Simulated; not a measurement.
# ReH2, PBE: a self-consistent calculation at fixed positions

Program: an electronic-structure code (development build), plane waves with its own PAW datasets. The system is an isolated atom, molecule or cluster in a periodic box.

## Input

Lengths are in Å, energies in eV and positions fractional. Keys for the starting density, mixing and convergence are left out.

```yaml
crystal:
  lattice:
    - [8.429764, 0.0, 0.0]
    - [0.0, 10.199401, 0.0]
    - [0.0, 0.0, 8.781511]
  atoms:
    - { symbol: Re, position: [0.556509634, 0.445733648, 0.446344002], spin: 2 }
    - { symbol: H, position: [0.443490366, 0.366543011, 0.574273833] }
    - { symbol: H, position: [0.524763437, 0.633456989, 0.425726167] }
kpoints:
  mp_grid: { grid: [1, 1, 1], shift: [0.0, 0.0, 0.0] }
magnetization:
  spin_polarized: true
scf:
  occupations: { method: fermi_dirac }
hamiltonian:
  pseudopotentials: { kind: paw }
  xc: pbe
total_charge: 1
basis:
  ecutwfc: 420
```

## Result

- Free energy: -10887.3450 eV per cell, -3629.1150 eV per atom (its zero depends on the PAW datasets)
- Energy extrapolated to zero smearing: -10887.3450 eV per cell
- Valence electrons: 16
- k-points at the start of the run: 1
- Spin: collinear
- Total spin moment of the cell: about 4.0 μB

Electrons near each atom are the smooth valence density's integral over a sphere (radii in Å: Re 1.40, H 0.66). The spheres may overlap, only waves up to 11 Å⁻¹ are summed, and the values aren't ionic charges. The spin moments are the program's own, from other spheres that don't overlap.

| Atom | Electrons | Spin moment, μB |
|---|---|---|
| Re 1 | 13.00 | 1.31 |
| H 2 | 0.66 | -0.05 |
| H 3 | 0.53 | -0.13 |

Long-wave Fourier components of the smooth valence density, as its integral over the cell times exp(-iG·r), in electrons:

| h k l | d, Å | Re | Im |
|---|---|---|---|
| 0 1 0 | 10.199 | -13.9 | -4.42 |
| 0 0 1 | 8.781 | -14.1 | -4.25 |
| 1 0 0 | 8.430 | -14.0 | 4.26 |
| 0 1 1 | 6.655 | 11.5 | 7.76 |
| 0 1 -1 | 6.655 | 13.0 | 0.09 |
| 1 1 0 | 6.498 | 13.3 | -0.03 |
| 1 -1 0 | 6.498 | 11.1 | -7.73 |
| 1 0 1 | 6.081 | 13.9 | -0.04 |
| 1 0 -1 | 6.081 | 10.8 | -7.53 |
| 1 1 1 | 5.223 | -12.4 | -3.82 |
| 1 1 -1 | 5.223 | -11.0 | 3.88 |
| 1 -1 1 | 5.223 | -11.8 | 3.96 |
| 1 -1 -1 | 5.223 | -7.83 | 9.77 |
| 0 2 0 | 5.100 | 8.88 | 7.20 |

This state isn't known to be the ground state.
